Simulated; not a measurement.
# LuFe2O4Pd, r2SCAN +U: a self-consistent calculation at fixed positions

Program: an electronic-structure code (development build), plane waves with its own PAW datasets. The cell is a crystal's, with a point defect. It was generated, and needn't be a real material.

## Input

Lengths are in Å, energies in eV and positions fractional. Keys for the starting density, mixing and convergence are left out.

```yaml
crystal:
  lattice:
    - [3.576021, -0.017895, -0.034746]
    - [-1.803508, 3.253903, 0.093598]
    - [-0.074768, -1.947729, 8.779776]
  atoms:
    - { symbol: Lu, position: [0.074914, 0.023608, 0.001427], spin: 0.0 }
    - { symbol: Fe, position: [0.183031, 0.421188, 0.662242], spin: 4.0 }
    - { symbol: Fe, position: [0.827999, 0.589465, 0.339618], spin: -4.0 }
    - { symbol: O, position: [0.116678, 0.251113, 0.376093], spin: 0.0 }
    - { symbol: O, position: [0.904723, 0.765588, 0.634818], spin: 0.0 }
    - { symbol: O, position: [0.251993, 0.554942, 0.86983], spin: 0.0 }
    - { symbol: O, position: [0.671531, 0.367511, 0.119429], spin: 0.0 }
    - { symbol: Pd, position: [0.4873, 0.920404, 0.43724], spin: 1.0 }
kpoints:
  mp_grid: { grid: [6, 6, 2], shift: [0.5, 0.0, 0.5] }
magnetization:
  spin_polarized: true
scf:
  occupations: { method: fermi_dirac, width: 0.0309 }
hamiltonian:
  pseudopotentials: { kind: paw }
  xc: r2scan
  hubbard:
    projectors: all-electron-ortho-atomic
    sites: [{ species: Fe, l: d, u: 7.18, j: 0.57 }]
total_charge: -1
basis:
  ecutwfc: 500
```

## Result

- Free energy: -32959.1101 eV per cell, -4119.8888 eV per atom (its zero depends on the PAW datasets)
- Energy extrapolated to zero smearing: -32959.1100 eV per cell
- Valence electrons: 100
- k-points at the start of the run: 36
- Spin: collinear
- Total spin moment of the cell: about 0.0 μB

Electrons near each atom are the smooth valence density's integral over a sphere (radii in Å: Lu 1.40, Fe 1.40, O 0.95, Pd 1.40). The spheres may overlap, only waves up to 11 Å⁻¹ are summed, and the values aren't ionic charges. The spin moments are the program's own, from other spheres that don't overlap.

| Atom | Electrons | Spin moment, μB |
|---|---|---|
| Lu 1 | 23.01 | 0.00 |
| Fe 2 | 15.72 | 3.24 |
| Fe 3 | 16.32 | -3.23 |
| O 4 | 5.79 | -0.09 |
| O 5 | 5.71 | 0.08 |
| O 6 | 5.79 | 0.02 |
| O 7 | 5.79 | -0.02 |
| Pd 8 | 18.04 | -0.21 |

Long-wave Fourier components of the smooth valence density, as its integral over the cell times exp(-iG·r), in electrons:

| h k l | d, Å | Re | Im |
|---|---|---|---|
| 0 0 1 | 8.822 | -8.07 | -6.11 |
| 0 0 2 | 4.411 | 18.4 | 10.3 |
| 0 1 -1 | 3.200 | 10.7 | -4.36 |
| 0 1 0 | 3.184 | 0.93 | 2.21 |
| 1 -1 0 | 3.136 | 10.3 | -0.77 |
| 1 0 0 | 3.100 | 18.7 | -10.2 |
| 1 0 -1 | 3.031 | -4.43 | -12.5 |
| 1 -1 1 | 3.031 | 0.61 | -5.96 |
| 0 0 3 | 2.941 | 35.5 | -12.8 |
| 1 -1 -1 | 2.884 | 36.8 | -13.7 |
| 0 1 -2 | 2.858 | 41.9 | -5.11 |
| 1 0 1 | 2.828 | 32.0 | -0.95 |
| 0 1 1 | 2.825 | 13.9 | -14.1 |
| 1 0 -2 | 2.680 | 5.68 | -1.73 |

This state isn't known to be the ground state.
